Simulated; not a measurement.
# O6Rb2Na4B, a composed functional: a self-consistent calculation at fixed positions

Program: an electronic-structure code (development build), plane waves with its own PAW datasets. The cell is a crystal's, with a point defect. It was generated, and needn't be a real material.

## Input

Lengths are in Å, energies in eV and positions fractional. Keys for the starting density, mixing and convergence are left out.

```yaml
crystal:
  lattice:
    - [6.356039, -0.06677, 0.141425]
    - [-0.061838, 5.759496, 0.018044]
    - [0.127958, 0.017627, 5.498075]
  atoms:
    - { symbol: O, position: [0.251884, 0.952806, 0.650762] }
    - { symbol: O, position: [0.245138, 0.541488, 0.65748] }
    - { symbol: O, position: [0.749082, 0.040591, 0.340132] }
    - { symbol: O, position: [0.747499, 0.45341, 0.34674] }
    - { symbol: Rb, position: [0.752724, 0.75173, 0.887217] }
    - { symbol: Rb, position: [0.248994, 0.237536, 0.113694] }
    - { symbol: O, position: [0.246187, 0.74583, 0.024089] }
    - { symbol: O, position: [0.754778, 0.24349, 0.958344] }
    - { symbol: Na, position: [0.484168, 0.745808, 0.362062] }
    - { symbol: Na, position: [0.014362, 0.752357, 0.368221] }
    - { symbol: Na, position: [0.976169, 0.247044, 0.635201] }
    - { symbol: Na, position: [0.514468, 0.250624, 0.622062] }
    - { symbol: B, position: [0.75228, 0.255195, 0.22659] }
kpoints:
  mp_grid: { grid: [3, 3, 4], shift: [0.5, 0.0, 0.0] }
magnetization:
  spin_polarized: false
scf:
  occupations: { method: cold, width: 0.0306 }
  lower_state_search: "off"
hamiltonian:
  pseudopotentials: { kind: paw }
  xc: { exchange: { rpw86: 0.36, b88: 0.64 }, correlation: lda }
basis:
  ecutwfc: 420
```

## Result

- Free energy: -16304.7588 eV per cell, -1254.2122 eV per atom (its zero depends on the PAW datasets)
- Energy extrapolated to zero smearing: -16304.7584 eV per cell
- Valence electrons: 93
- k-points at the start of the run: 19
- Spin: not polarised

Electrons near each atom are the smooth valence density's integral over a sphere (radii in Å: O 0.95, Rb 1.40, Na 1.40, B 1.15). The spheres may overlap, only waves up to 11 Å⁻¹ are summed, and the values aren't ionic charges.

| Atom | Electrons |
|---|---|
| O 1 | 5.39 |
| O 2 | 5.38 |
| O 3 | 5.87 |
| O 4 | 5.92 |
| Rb 5 | 7.49 |
| Rb 6 | 7.49 |
| O 7 | 5.36 |
| O 8 | 5.78 |
| Na 9 | 8.38 |
| Na 10 | 8.37 |
| Na 11 | 8.44 |
| Na 12 | 8.42 |
| B 13 | 5.26 |

Long-wave Fourier components of the smooth valence density, as its integral over the cell times exp(-iG·r), in electrons:

| h k l | d, Å | Re | Im |
|---|---|---|---|
| 1 0 0 | 6.350 | 0.45 | 2.93 |
| 0 1 0 | 5.758 | 0.69 | -2.19 |
| 0 0 1 | 5.494 | -12.4 | -2.03 |
| 1 -1 0 | 4.312 | -9.58 | -0.07 |
| 1 0 1 | 4.252 | 7.98 | 0.84 |
| 1 1 0 | 4.221 | 10.2 | 0.16 |
| 1 0 -1 | 4.064 | -6.60 | -0.74 |
| 0 1 1 | 3.989 | 10.7 | -0.09 |
| 0 1 -1 | 3.961 | -9.94 | 0.50 |
| 1 -1 1 | 3.435 | 1.91 | 1.36 |
| 1 1 1 | 3.406 | -3.00 | -1.31 |
| 1 -1 -1 | 3.350 | 2.84 | 0.67 |
| 1 1 -1 | 3.291 | -2.49 | 0.56 |
| 2 0 0 | 3.175 | -11.8 | 0.72 |

This state isn't known to be the ground state.
